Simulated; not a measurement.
# Cr4Br4O2, r2SCAN: a self-consistent calculation at fixed positions

Program: an electronic-structure code (development build), plane waves with its own PAW datasets. The cell is a known structure type with other elements put in, at an estimated volume. It was generated, and needn't be a real material.

## Input

Lengths are in Å, energies in eV and positions fractional. Keys for the starting density, mixing and convergence are left out.

```yaml
crystal:
  lattice:
    - [-3.854822, 4.968252, 0.0]
    - [3.854822, 0.0, 5.014783]
    - [3.854822, 4.968252, 0.0]
  atoms:
    - { symbol: Cr, position: [0.5, 0.0, 0.5], spin: 3.0 }
    - { symbol: Cr, position: [0.5, 0.0, 0.0], spin: -3.0 }
    - { symbol: Cr, position: [0.0, 0.5, 0.5], spin: 3.0 }
    - { symbol: Cr, position: [0.5, 0.5, 0.5], spin: -3.0 }
    - { symbol: Br, position: [0.32412, 0.64824, 0.92588] }
    - { symbol: Br, position: [0.92588, 0.85176, 0.32412] }
    - { symbol: Br, position: [0.67588, 0.35176, 0.07412] }
    - { symbol: Br, position: [0.07412, 0.14824, 0.67588] }
    - { symbol: O, position: [0.625, 0.25, 0.625] }
    - { symbol: O, position: [0.375, 0.75, 0.375] }
kpoints:
  mp_grid: { grid: [4, 4, 4], shift: [0.0, 0.5, 0.0] }
magnetization:
  spin_polarized: true
scf:
  occupations: { method: cold, width: 0.019 }
hamiltonian:
  pseudopotentials: { kind: paw }
  xc: r2scan
basis:
  ecutwfc: 500
```

## Result

- Free energy: -25846.7446 eV per cell, -2584.6745 eV per atom (its zero depends on the PAW datasets)
- Energy extrapolated to zero smearing: -25846.7446 eV per cell
- Valence electrons: 96
- k-points at the start of the run: 20
- Spin: collinear
- Total spin moment of the cell: about 0.0 μB

Electrons near each atom are the smooth valence density's integral over a sphere (radii in Å: Cr 1.40, Br 1.40, O 0.95). The spheres may overlap, only waves up to 11 Å⁻¹ are summed, and the values aren't ionic charges. The spin moments are the program's own, from other spheres that don't overlap.

| Atom | Electrons | Spin moment, μB |
|---|---|---|
| Cr 1 | 13.49 | 2.99 |
| Cr 2 | 13.49 | -2.99 |
| Cr 3 | 13.49 | 2.99 |
| Cr 4 | 13.49 | -2.99 |
| Br 5 | 6.29 | 0.00 |
| Br 6 | 6.29 | 0.00 |
| Br 7 | 6.29 | 0.00 |
| Br 8 | 6.29 | 0.00 |
| O 9 | 5.80 | 0.00 |
| O 10 | 5.80 | 0.00 |

Long-wave Fourier components of the smooth valence density, as its integral over the cell times exp(-iG·r), in electrons:

| h k l | d, Å | Re | Im |
|---|---|---|---|
| 0 0 1 | 5.206 | -27.0 | 0.00 |
| 0 1 1 | 5.206 | 27.0 | 0.00 |
| 1 0 0 | 5.206 | -27.0 | 0.00 |
| 1 -1 0 | 5.206 | -27.0 | 0.00 |
| 1 1 1 | 3.529 | 2.15 | 0.00 |
| 1 -1 1 | 3.529 | -2.15 | 0.00 |
| 1 -2 -1 | 3.056 | 0.45 | 0.00 |
| 1 0 -1 | 3.056 | -0.45 | 0.00 |
| 0 1 2 | 3.046 | -21.0 | 0.00 |
| 2 -1 0 | 3.046 | 21.0 | 0.00 |
| 0 1 -1 | 2.931 | 5.91 | 0.00 |
| 0 2 1 | 2.931 | -5.91 | 0.00 |
| 1 1 0 | 2.931 | -5.91 | 0.00 |
| 1 -2 0 | 2.931 | -5.91 | 0.00 |

This state isn't known to be the ground state.
